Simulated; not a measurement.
# Pr4Pd4Sn4, r2SCAN: a self-consistent calculation at fixed positions

Program: an electronic-structure code (development build), plane waves with its own PAW datasets. The cell is disordered. It was generated, and needn't be a real material.

## Input

Lengths are in Å, energies in eV and positions fractional. Keys for the starting density, mixing and convergence are left out.

```yaml
crystal:
  lattice:
    - [6.781385, -0.507948, 0.400437]
    - [0.032367, 7.550078, 0.273504]
    - [-0.009694, -0.26285, 6.173851]
  atoms:
    - { symbol: Pr, position: [0.567561, 0.787402, 0.580609] }
    - { symbol: Pr, position: [0.333242, 0.874395, 0.085474] }
    - { symbol: Pr, position: [0.887309, 0.125007, 0.701624] }
    - { symbol: Pr, position: [0.642799, 0.460558, 0.9536] }
    - { symbol: Pd, position: [0.347215, 0.182349, 0.508462] }
    - { symbol: Pd, position: [0.21648, 0.561311, 0.788442] }
    - { symbol: Pd, position: [0.328997, 0.520764, 0.321306] }
    - { symbol: Pd, position: [0.897512, 0.930363, 0.244542] }
    - { symbol: Sn, position: [0.012275, 0.309206, 0.274033] }
    - { symbol: Sn, position: [0.982402, 0.647042, 0.478071] }
    - { symbol: Sn, position: [0.251869, 0.237935, 0.933882] }
    - { symbol: Sn, position: [0.670204, 0.407755, 0.449083] }
kpoints:
  mp_grid: { grid: [3, 3, 3], shift: [0.5, 0.5, 0.5] }
magnetization:
  spin_polarized: false
scf:
  occupations: { method: gaussian, width: 0.1133 }
  lower_state_search: standard
hamiltonian:
  pseudopotentials: { kind: paw }
  xc: r2scan
basis:
  ecutwfc: 500
```

## Result

- Free energy: -79888.2859 eV per cell, -6657.3572 eV per atom (its zero depends on the PAW datasets)
- Energy extrapolated to zero smearing: -79888.1247 eV per cell
- Valence electrons: 180
- k-points at the start of the run: 14
- Spin: not polarised

Electrons near each atom are the smooth valence density's integral over a sphere (radii in Å: Pr 1.40, Pd 1.40, Sn 1.40). The spheres may overlap, only waves up to 11 Å⁻¹ are summed, and the values aren't ionic charges.

| Atom | Electrons |
|---|---|
| Pr 1 | 10.49 |
| Pr 2 | 10.37 |
| Pr 3 | 10.46 |
| Pr 4 | 10.44 |
| Pd 5 | 17.22 |
| Pd 6 | 17.29 |
| Pd 7 | 17.44 |
| Pd 8 | 17.20 |
| Sn 9 | 12.51 |
| Sn 10 | 12.41 |
| Sn 11 | 12.52 |
| Sn 12 | 12.61 |

Long-wave Fourier components of the smooth valence density, as its integral over the cell times exp(-iG·r), in electrons:

| h k l | d, Å | Re | Im |
|---|---|---|---|
| 0 1 0 | 7.537 | -24.4 | -12.8 |
| 1 0 0 | 6.784 | 4.15 | -24.8 |
| 0 0 1 | 6.168 | -26.3 | -14.1 |
| 1 -1 0 | 5.222 | 18.7 | 13.5 |
| 1 1 0 | 4.880 | 3.17 | 13.5 |
| 0 1 -1 | 4.779 | 4.75 | 4.69 |
| 0 1 1 | 4.768 | 10.1 | -3.44 |
| 1 0 1 | 4.707 | 6.97 | -20.8 |
| 1 0 -1 | 4.433 | -4.53 | 0.31 |
| 1 -1 1 | 4.083 | -0.61 | -3.94 |
| 1 1 1 | 3.908 | 11.1 | -19.0 |
| 1 -1 -1 | 3.895 | 0.27 | 19.3 |
| 0 2 0 | 3.769 | 6.79 | -1.58 |
| 1 1 -1 | 3.752 | 8.70 | -2.38 |

This state isn't known to be the ground state.
